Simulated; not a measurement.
# Al2HgS4, LDA: a self-consistent calculation at fixed positions

Program: an electronic-structure code (development build), plane waves with its own PAW datasets. The cell matches entry 1537365 of the Crystallography Open Database, at 1.010 times its volume per atom.

## Input

Lengths are in Å, energies in eV and positions fractional. Keys for the starting density, mixing and convergence are left out.

```yaml
crystal:
  lattice:
    - [0.0, 5.507156, 0.0]
    - [5.507156, 0.0, 0.0]
    - [2.753578, 2.753578, -5.147906]
  atoms:
    - { symbol: Al, position: [0.5, 0.5, 0.0] }
    - { symbol: Hg, position: [0.0, 0.0, 0.0] }
    - { symbol: Al, position: [0.75, 0.25, 0.5] }
    - { symbol: S, position: [0.397, 0.417, 0.726] }
    - { symbol: S, position: [0.583, 0.123, 0.274] }
    - { symbol: S, position: [0.877, 0.857, 0.726] }
    - { symbol: S, position: [0.143, 0.603, 0.274] }
kpoints:
  mp_grid: { grid: [4, 4, 4], shift: [0.0, 0.0, 0.5] }
magnetization:
  spin_polarized: false
scf:
  occupations: { method: methfessel_paxton, width: 0.0113 }
  lower_state_search: "off"
hamiltonian:
  pseudopotentials: { kind: paw }
  xc: lda
basis:
  ecutwfc: 420
```

## Result

- Free energy: -18032.0766 eV per cell, -2576.0109 eV per atom (its zero depends on the PAW datasets)
- Energy extrapolated to zero smearing: -18032.0766 eV per cell
- Valence electrons: 50
- k-points at the start of the run: 12
- Spin: not polarised

Electrons near each atom are the smooth valence density's integral over a sphere (radii in Å: Al 1.40, Hg 1.40, S 1.32). The spheres may overlap, only waves up to 11 Å⁻¹ are summed, and the values aren't ionic charges.

| Atom | Electrons |
|---|---|
| Al 1 | 2.44 |
| Hg 2 | 18.64 |
| Al 3 | 2.24 |
| S 4 | 5.37 |
| S 5 | 5.37 |
| S 6 | 5.37 |
| S 7 | 5.37 |

Long-wave Fourier components of the smooth valence density, as its integral over the cell times exp(-iG·r), in electrons:

| h k l | d, Å | Re | Im |
|---|---|---|---|
| 0 0 1 | 5.148 | 14.0 | 0.00 |
| 0 1 0 | 4.856 | 13.4 | -0.60 |
| 1 0 0 | 4.856 | 13.4 | 0.60 |
| 0 1 1 | 4.856 | 13.4 | 0.60 |
| 1 0 1 | 4.856 | 13.4 | -0.60 |
| 1 1 1 | 3.894 | 15.0 | 0.00 |
| 1 -1 0 | 3.894 | 15.0 | 0.00 |
| 1 1 0 | 3.106 | 13.9 | 10.9 |
| 1 1 2 | 3.106 | 13.9 | -10.9 |
| 1 -1 1 | 3.106 | 13.9 | 10.9 |
| 1 -1 -1 | 3.106 | 13.9 | -10.9 |
| 0 1 2 | 2.913 | 12.9 | -0.60 |
| 0 1 -1 | 2.913 | 12.9 | 0.60 |
| 1 0 2 | 2.913 | 12.9 | 0.60 |

This state isn't known to be the ground state.
